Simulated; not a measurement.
# ClCo, PBE: a self-consistent calculation at fixed positions

Program: an electronic-structure code (development build), plane waves with its own PAW datasets. The cell is a known structure type with other elements put in, at an estimated volume. It was generated, and needn't be a real material.

## Input

Lengths are in Å, energies in eV and positions fractional. Keys for the starting density, mixing and convergence are left out.

```yaml
crystal:
  lattice:
    - [0.0, 2.49559422, 2.49559422]
    - [2.49559422, 0.0, 2.49559422]
    - [2.49559422, 2.49559422, 0.0]
  atoms:
    - { symbol: Cl, position: [0.0, 0.0, 0.0] }
    - { symbol: Co, position: [0.5, 0.5, 0.5], spin: 3, spin_axis: [1.0, 0.0, 0.0] }
kpoints:
  mp_grid: { grid: [6, 6, 6], shift: [0.0, 0.0, 0.0] }
magnetization:
  noncollinear: true
  spin_orbit: false
  spin_spiral: { q: [0.0, 0.0, 0.5] }
scf:
  occupations: { method: fermi_dirac }
hamiltonian:
  pseudopotentials: { kind: paw }
  xc: pbe
basis:
  ecutwfc: 420
```

## Result

- Free energy: -6205.2259 eV per cell, -3102.6130 eV per atom (its zero depends on the PAW datasets)
- Energy extrapolated to zero smearing: -6205.2202 eV per cell
- Valence electrons: 24
- k-points at the start of the run: 32
- Spin: spinor wavefunctions

Electrons near each atom are the smooth valence density's integral over a sphere (radii in Å: Cl 1.28, Co 1.39). The spheres may overlap, only waves up to 11 Å⁻¹ are summed, and the values aren't ionic charges. The spin moments are the program's own, under a smooth weight round each atom that overlaps its neighbours', so an atom can show some of a neighbour's spin and they needn't add up to the total. Each is in the spiral's frame at its atom.

| Atom | Electrons | Spin moment (x, y, z), μB |
|---|---|---|
| Cl 1 | 6.34 | 0.00, 0.00, 0.00 |
| Co 2 | 16.35 | 1.66, 0.00, 0.00 |

Long-wave Fourier components of the smooth valence density, as its integral over the cell times exp(-iG·r), in electrons:

| h k l | d, Å | Re | Im |
|---|---|---|---|
| 0 0 1 | 2.882 | -9.10 | 0.00 |
| 0 1 0 | 2.882 | -9.10 | 0.00 |
| 1 0 0 | 2.882 | -9.10 | 0.00 |
| 1 1 1 | 2.882 | -9.10 | 0.00 |
| 0 1 1 | 2.496 | 13.9 | 0.00 |
| 1 0 1 | 2.496 | 13.9 | 0.00 |
| 1 1 0 | 2.496 | 13.9 | 0.00 |
| 0 1 -1 | 1.765 | 9.48 | 0.00 |
| 1 0 -1 | 1.765 | 9.48 | 0.00 |
| 1 1 2 | 1.765 | 9.48 | 0.00 |
| 1 2 1 | 1.765 | 9.48 | 0.00 |
| 1 -1 0 | 1.765 | 9.48 | 0.00 |
| 2 1 1 | 1.765 | 9.48 | 0.00 |
| 0 1 2 | 1.505 | -6.98 | 0.00 |

This state isn't known to be the ground state.
